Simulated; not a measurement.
# S8Ni4La4, r2SCAN: a self-consistent calculation at fixed positions

Program: an electronic-structure code (development build), plane waves with its own PAW datasets. The cell is a known structure type with other elements put in, at an estimated volume. It was generated, and needn't be a real material.

## Input

Lengths are in Å, energies in eV and positions fractional. Keys for the starting density, mixing and convergence are left out.

```yaml
crystal:
  lattice:
    - [4.163601, 0.0, 5.105286]
    - [0.0, 7.261035, 0.0]
    - [-4.608125, 0.0, 5.105286]
  atoms:
    - { symbol: S, position: [0.5877, 0.228, 0.9981] }
    - { symbol: S, position: [0.4123, 0.728, 0.5019] }
    - { symbol: S, position: [0.4123, 0.772, 0.0019] }
    - { symbol: S, position: [0.5877, 0.272, 0.4981] }
    - { symbol: S, position: [0.0858, 0.3822, 0.2204] }
    - { symbol: S, position: [0.9142, 0.8822, 0.2796] }
    - { symbol: S, position: [0.9142, 0.6178, 0.7796] }
    - { symbol: S, position: [0.0858, 0.1178, 0.7204] }
    - { symbol: Ni, position: [0.91, 0.1523, 0.0695] }
    - { symbol: Ni, position: [0.09, 0.6523, 0.4305] }
    - { symbol: Ni, position: [0.09, 0.8477, 0.9305] }
    - { symbol: Ni, position: [0.91, 0.3477, 0.5695] }
    - { symbol: La, position: [0.307, 0.0546, 0.3024] }
    - { symbol: La, position: [0.693, 0.5546, 0.1976] }
    - { symbol: La, position: [0.693, 0.9454, 0.6976] }
    - { symbol: La, position: [0.307, 0.4454, 0.8024] }
kpoints:
  mp_grid: { grid: [3, 3, 3], shift: [0.0, 0.0, 0.0] }
magnetization:
  spin_polarized: false
scf:
  occupations: { method: fermi_dirac }
  lower_state_search: "off"
hamiltonian:
  pseudopotentials: { kind: paw }
  xc: r2scan
basis:
  ecutwfc: 500
```

## Result

- Free energy: -55711.0823 eV per cell, -3481.9426 eV per atom (its zero depends on the PAW datasets)
- Energy extrapolated to zero smearing: -55710.8229 eV per cell
- Valence electrons: 164
- k-points at the start of the run: 10
- Spin: not polarised

Electrons near each atom are the smooth valence density's integral over a sphere (radii in Å: S 1.32, Ni 1.38, La 1.40). The spheres may overlap, only waves up to 11 Å⁻¹ are summed, and the values aren't ionic charges.

| Atom | Electrons |
|---|---|
| S 1 | 5.49 |
| S 2 | 5.49 |
| S 3 | 5.49 |
| S 4 | 5.49 |
| S 5 | 5.44 |
| S 6 | 5.44 |
| S 7 | 5.44 |
| S 8 | 5.44 |
| Ni 9 | 17.54 |
| Ni 10 | 17.54 |
| Ni 11 | 17.54 |
| Ni 12 | 17.54 |
| La 13 | 8.18 |
| La 14 | 8.18 |
| La 15 | 8.18 |
| La 16 | 8.18 |

Long-wave Fourier components of the smooth valence density, as its integral over the cell times exp(-iG·r), in electrons:

| h k l | d, Å | Re | Im |
|---|---|---|---|
| 1 0 0 | 6.511 | 44.8 | 0.00 |
| 0 1 1 | 4.962 | 24.8 | 0.00 |
| 0 1 -1 | 4.962 | 24.8 | 0.00 |
| 1 1 0 | 4.848 | 22.3 | 0.00 |
| 1 -1 0 | 4.848 | -22.3 | 0.00 |
| 1 1 1 | 4.176 | 19.3 | 0.00 |
| 1 -1 1 | 4.176 | 19.3 | 0.00 |
| 1 1 -1 | 3.752 | 30.4 | 0.00 |
| 1 -1 -1 | 3.752 | 30.4 | 0.00 |
| 0 2 0 | 3.631 | -15.9 | 0.00 |
| 0 0 2 | 3.399 | 22.6 | 0.00 |
| 2 0 0 | 3.256 | 21.6 | 0.00 |
| 1 0 2 | 3.220 | 46.5 | 0.00 |
| 0 2 1 | 3.202 | -21.4 | 0.00 |

This state isn't known to be the ground state.
